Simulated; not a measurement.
# Cu6Nb2S8, r2SCAN: a self-consistent calculation at fixed positions

Program: an electronic-structure code (development build), plane waves with its own PAW datasets. The cell is a slab in vacuum. It was generated, and needn't be a real material.

## Input

Lengths are in Å, energies in eV and positions fractional. Keys for the starting density, mixing and convergence are left out.

```yaml
crystal:
  lattice:
    - [5.406586, 0.0, 0.0]
    - [0.224598, 5.43666, 0.0]
    - [0.0, 0.0, 25.56511005]
  atoms:
    - { symbol: Cu, position: [0.484171, 0.009916, 0.46966002] }
    - { symbol: Cu, position: [0.462955, 0.049256, 0.68906392] }
    - { symbol: Cu, position: [0.997047, 0.508571, 0.4715815] }
    - { symbol: Cu, position: [0.94084, 0.514771, 0.68674391] }
    - { symbol: Cu, position: [0.984895, 0.001066, 0.36603434] }
    - { symbol: Cu, position: [0.974342, 0.02174, 0.58075218] }
    - { symbol: Nb, position: [0.992266, 0.011813, 0.46893057] }
    - { symbol: Nb, position: [0.977732, 0.032581, 0.69035881] }
    - { symbol: S, position: [0.248355, 0.250062, 0.31139145] }
    - { symbol: S, position: [0.220845, 0.273606, 0.52498921] }
    - { symbol: S, position: [0.236125, 0.77344, 0.41855937] }
    - { symbol: S, position: [0.203681, 0.799671, 0.6378381] }
    - { symbol: S, position: [0.739596, 0.764193, 0.30964119] }
    - { symbol: S, position: [0.742908, 0.808858, 0.52577765] }
    - { symbol: S, position: [0.724271, 0.243614, 0.42095204] }
    - { symbol: S, position: [0.738573, 0.288721, 0.63005365] }
kpoints:
  mp_grid: { grid: [4, 4, 1], shift: [0.0, 0.5, 0.0] }
magnetization:
  spin_polarized: false
scf:
  occupations: { method: fermi_dirac }
hamiltonian:
  pseudopotentials: { kind: paw }
  xc: r2scan
basis:
  ecutwfc: 500
efield:
  axis: 3
  dipole_correction: true
```

## Result

- Free energy: -56159.3966 eV per cell, -3509.9623 eV per atom (its zero depends on the PAW datasets)
- Energy extrapolated to zero smearing: -56159.2052 eV per cell
- Valence electrons: 188
- k-points at the start of the run: 8
- Spin: not polarised

Electrons near each atom are the smooth valence density's integral over a sphere (radii in Å: Cu 1.40, Nb 1.40, S 1.32). The spheres may overlap, only waves up to 11 Å⁻¹ are summed, and the values aren't ionic charges.

| Atom | Electrons |
|---|---|
| Cu 1 | 18.94 |
| Cu 2 | 18.37 |
| Cu 3 | 18.73 |
| Cu 4 | 18.50 |
| Cu 5 | 18.66 |
| Cu 6 | 18.90 |
| Nb 7 | 11.93 |
| Nb 8 | 11.45 |
| S 9 | 4.83 |
| S 10 | 5.46 |
| S 11 | 5.57 |
| S 12 | 5.56 |
| S 13 | 4.84 |
| S 14 | 5.55 |
| S 15 | 5.53 |
| S 16 | 5.42 |

Long-wave Fourier components of the smooth valence density, as its integral over the cell times exp(-iG·r), in electrons:

| h k l | d, Å | Re | Im |
|---|---|---|---|
| 0 0 1 | 25.565 | -132 | 26.5 |
| 0 0 2 | 12.783 | 25.8 | -11.3 |
| 0 0 3 | 8.522 | 25.8 | -32.3 |
| 0 0 4 | 6.391 | 4.59 | 53.5 |
| 0 1 0 | 5.437 | 56.5 | -9.59 |
| 1 0 0 | 5.402 | 54.9 | 7.42 |
| 0 1 1 | 5.318 | -35.3 | 7.31 |
| 0 1 -1 | 5.318 | -47.7 | 4.23 |
| 1 0 1 | 5.285 | -44.6 | -0.89 |
| 1 0 -1 | 5.285 | -37.1 | -7.87 |
| 0 0 5 | 5.113 | -48.5 | -30.4 |
| 0 1 2 | 5.003 | 4.57 | 2.50 |
| 0 1 -2 | 5.003 | 15.6 | -0.09 |
| 1 0 2 | 4.976 | 14.7 | -3.74 |

This state isn't known to be the ground state.
